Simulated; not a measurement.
# CaPb2Ge2, PBE: a self-consistent calculation at fixed positions

Program: an electronic-structure code (development build), plane waves with its own PAW datasets. The cell is a known structure type with other elements put in, then strained and with its atoms displaced. It was generated, and needn't be a real material.

## Input

Lengths are in Å, energies in eV and positions fractional. Keys for the starting density, mixing and convergence are left out.

```yaml
crystal:
  lattice:
    - [4.598375, -0.176022, 0.109367]
    - [-2.451627, 4.036056, -0.180355]
    - [0.187959, -0.24939, 7.708324]
  atoms:
    - { symbol: Ca, position: [0.982858, 0.998643, 0.990246] }
    - { symbol: Pb, position: [0.354477, 0.693263, 0.634986] }
    - { symbol: Pb, position: [0.697108, 0.364338, 0.380419] }
    - { symbol: Ge, position: [0.315134, 0.647628, 0.271571] }
    - { symbol: Ge, position: [0.698478, 0.338423, 0.737681] }
kpoints:
  mp_grid: { grid: [5, 5, 3], shift: [0.5, 0.0, 0.0] }
magnetization:
  spin_polarized: false
scf:
  occupations: { method: fermi_dirac }
  lower_state_search: "off"
hamiltonian:
  pseudopotentials: { kind: paw }
  xc: pbe
basis:
  ecutwfc: 420
```

## Result

- Free energy: -34218.9590 eV per cell, -6843.7918 eV per atom (its zero depends on the PAW datasets)
- Energy extrapolated to zero smearing: -34218.9340 eV per cell
- Valence electrons: 66
- k-points at the start of the run: 38
- Spin: not polarised

Electrons near each atom are the smooth valence density's integral over a sphere (radii in Å: Ca 1.40, Pb 1.40, Ge 1.40). The spheres may overlap, only waves up to 11 Å⁻¹ are summed, and the values aren't ionic charges.

| Atom | Electrons |
|---|---|
| Ca 1 | 8.33 |
| Pb 2 | 12.21 |
| Pb 3 | 12.18 |
| Ge 4 | 12.99 |
| Ge 5 | 13.04 |

Long-wave Fourier components of the smooth valence density, as its integral over the cell times exp(-iG·r), in electrons:

| h k l | d, Å | Re | Im |
|---|---|---|---|
| 0 0 1 | 7.691 | -11.4 | 1.46 |
| 1 -1 0 | 4.096 | -15.8 | 1.61 |
| 0 1 0 | 3.934 | -15.3 | 1.22 |
| 0 0 2 | 3.845 | -15.4 | 2.13 |
| 1 0 0 | 3.839 | -10.0 | 2.48 |
| 1 -1 1 | 3.728 | 20.7 | -1.00 |
| 0 1 -1 | 3.593 | 7.15 | -3.76 |
| 1 -1 -1 | 3.512 | 7.07 | 2.28 |
| 1 0 1 | 3.445 | 3.56 | -1.02 |
| 1 0 -1 | 3.425 | 21.2 | 0.59 |
| 0 1 1 | 3.418 | 20.1 | 1.67 |
| 1 -1 2 | 2.910 | 25.2 | -0.84 |
| 0 1 -2 | 2.838 | 6.87 | 1.77 |
| 1 0 2 | 2.727 | 3.61 | 3.16 |

This state isn't known to be the ground state.
